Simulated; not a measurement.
# Os2Sb4, r2SCAN: a self-consistent calculation at fixed positions

Program: an electronic-structure code (development build), plane waves with its own PAW datasets. The cell is a known structure type with other elements put in, at an estimated volume. It was generated, and needn't be a real material.

## Input

Lengths are in Å, energies in eV and positions fractional. Keys for the starting density, mixing and convergence are left out.

```yaml
crystal:
  lattice:
    - [5.881884, 0.0, 0.0]
    - [0.0, 6.59634, 0.0]
    - [0.0, 0.0, 3.141867]
  atoms:
    - { symbol: Os, position: [0.0, 0.0, 0.0] }
    - { symbol: Os, position: [0.5, 0.5, 0.5] }
    - { symbol: Sb, position: [0.1812, 0.359, 0.0] }
    - { symbol: Sb, position: [0.8188, 0.641, 0.0] }
    - { symbol: Sb, position: [0.6812, 0.141, 0.5] }
    - { symbol: Sb, position: [0.3188, 0.859, 0.5] }
kpoints:
  mp_grid: { grid: [3, 3, 6], shift: [0.5, 0.0, 0.0] }
magnetization:
  spin_polarized: false
scf:
  occupations: { method: fermi_dirac, width: 0.0761 }
  lower_state_search: "off"
hamiltonian:
  pseudopotentials: { kind: paw }
  xc: r2scan
basis:
  ecutwfc: 500
```

## Result

- Free energy: -48791.8719 eV per cell, -8131.9787 eV per atom (its zero depends on the PAW datasets)
- Energy extrapolated to zero smearing: -48791.8718 eV per cell
- Valence electrons: 92
- k-points at the start of the run: 16
- Spin: not polarised

Electrons near each atom are the smooth valence density's integral over a sphere (radii in Å: Os 1.40, Sb 1.40). The spheres may overlap, only waves up to 11 Å⁻¹ are summed, and the values aren't ionic charges.

| Atom | Electrons |
|---|---|
| Os 1 | 15.16 |
| Os 2 | 15.16 |
| Sb 3 | 13.37 |
| Sb 4 | 13.37 |
| Sb 5 | 13.37 |
| Sb 6 | 13.37 |

Long-wave Fourier components of the smooth valence density, as its integral over the cell times exp(-iG·r), in electrons:

| h k l | d, Å | Re | Im |
|---|---|---|---|
| 1 1 0 | 4.390 | 12.4 | 0.00 |
| 1 -1 0 | 4.390 | 12.4 | 0.00 |
| 0 2 0 | 3.298 | 12.3 | 0.00 |
| 2 0 0 | 2.941 | -4.77 | 0.00 |
| 1 2 0 | 2.877 | 30.3 | 0.00 |
| 1 -2 0 | 2.877 | -30.3 | 0.00 |
| 0 1 1 | 2.837 | -4.17 | 0.00 |
| 0 1 -1 | 2.837 | -4.17 | 0.00 |
| 1 0 1 | 2.771 | 30.9 | 0.00 |
| 1 0 -1 | 2.771 | 30.9 | 0.00 |
| 2 1 0 | 2.686 | -19.0 | 0.00 |
| 2 -1 0 | 2.686 | 19.0 | 0.00 |
| 1 1 1 | 2.555 | -21.6 | 0.00 |
| 1 1 -1 | 2.555 | -21.6 | 0.00 |

This state isn't known to be the ground state.
